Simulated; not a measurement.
# P6Ti8, BLYP: a self-consistent calculation at fixed positions

Program: an electronic-structure code (development build), plane waves with its own PAW datasets. The cell is strained, with displaced atoms. It was generated, and needn't be a real material.

## Input

Lengths are in Å, energies in eV and positions fractional. Keys for the starting density, mixing and convergence are left out.

```yaml
crystal:
  lattice:
    - [-3.65732, 3.650838, 3.758272]
    - [3.683035, -3.678891, 3.81204]
    - [3.720635, 3.742206, -3.786324]
  atoms:
    - { symbol: P, position: [0.245765, 0.625172, 0.364125] }
    - { symbol: P, position: [0.394647, 0.255117, 0.625991] }
    - { symbol: P, position: [0.7568, 0.873693, 0.13151] }
    - { symbol: P, position: [0.125641, 0.741734, 0.860928] }
    - { symbol: P, position: [0.626991, 0.377286, 0.255304] }
    - { symbol: P, position: [0.870939, 0.128529, 0.750273] }
    - { symbol: Ti, position: [0.158807, 0.157591, 0.158296] }
    - { symbol: Ti, position: [0.852253, 0.505273, 0.999586] }
    - { symbol: Ti, position: [0.50933, 0.995887, 0.348969] }
    - { symbol: Ti, position: [0.012544, 0.859166, 0.514964] }
    - { symbol: Ti, position: [0.354179, 0.515301, 0.00181] }
    - { symbol: Ti, position: [0.637965, 0.637066, 0.647093] }
    - { symbol: Ti, position: [0.000322, 0.350828, 0.505058] }
    - { symbol: Ti, position: [0.503131, 0.002411, 0.864106] }
kpoints:
  mp_grid: { grid: [4, 4, 4], shift: [0.0, 0.0, 0.5] }
magnetization:
  spin_polarized: false
scf:
  occupations: { method: fermi_dirac }
  lower_state_search: "off"
hamiltonian:
  pseudopotentials: { kind: paw }
  xc: blyp
basis:
  ecutwfc: 420
```

## Result

- Free energy: -24619.6384 eV per cell, -1758.5456 eV per atom (its zero depends on the PAW datasets)
- Energy extrapolated to zero smearing: -24619.4627 eV per cell
- Valence electrons: 126
- k-points at the start of the run: 32
- Spin: not polarised

Electrons near each atom are the smooth valence density's integral over a sphere (radii in Å: P 1.39, Ti 1.40). The spheres may overlap, only waves up to 11 Å⁻¹ are summed, and the values aren't ionic charges.

| Atom | Electrons |
|---|---|
| P 1 | 4.92 |
| P 2 | 4.94 |
| P 3 | 4.95 |
| P 4 | 4.98 |
| P 5 | 4.92 |
| P 6 | 4.91 |
| Ti 7 | 11.08 |
| Ti 8 | 11.17 |
| Ti 9 | 11.20 |
| Ti 10 | 11.11 |
| Ti 11 | 11.15 |
| Ti 12 | 11.16 |
| Ti 13 | 11.16 |
| Ti 14 | 11.14 |

Long-wave Fourier components of the smooth valence density, as its integral over the cell times exp(-iG·r), in electrons:

| h k l | d, Å | Re | Im |
|---|---|---|---|
| 0 1 0 | 5.311 | -1.01 | 0.31 |
| 0 1 -1 | 5.309 | 0.25 | 2.27 |
| 0 0 1 | 5.276 | -0.05 | 0.14 |
| 1 0 -1 | 5.274 | -0.76 | -0.82 |
| 1 0 0 | 5.269 | -1.27 | -0.31 |
| 1 -1 0 | 5.186 | -1.10 | 0.62 |
| 1 1 -1 | 3.785 | -2.05 | -1.94 |
| 1 -1 -1 | 3.701 | -2.48 | 0.39 |
| 1 -1 1 | 3.696 | 0.09 | 0.27 |
| 1 1 -2 | 3.076 | 14.7 | 9.35 |
| 1 1 0 | 3.075 | -13.9 | -8.97 |
| 0 2 -1 | 3.072 | 14.6 | -11.7 |
| 0 1 1 | 3.053 | -15.4 | -7.89 |
| 0 1 -2 | 3.052 | -14.9 | -8.48 |

This state isn't known to be the ground state.
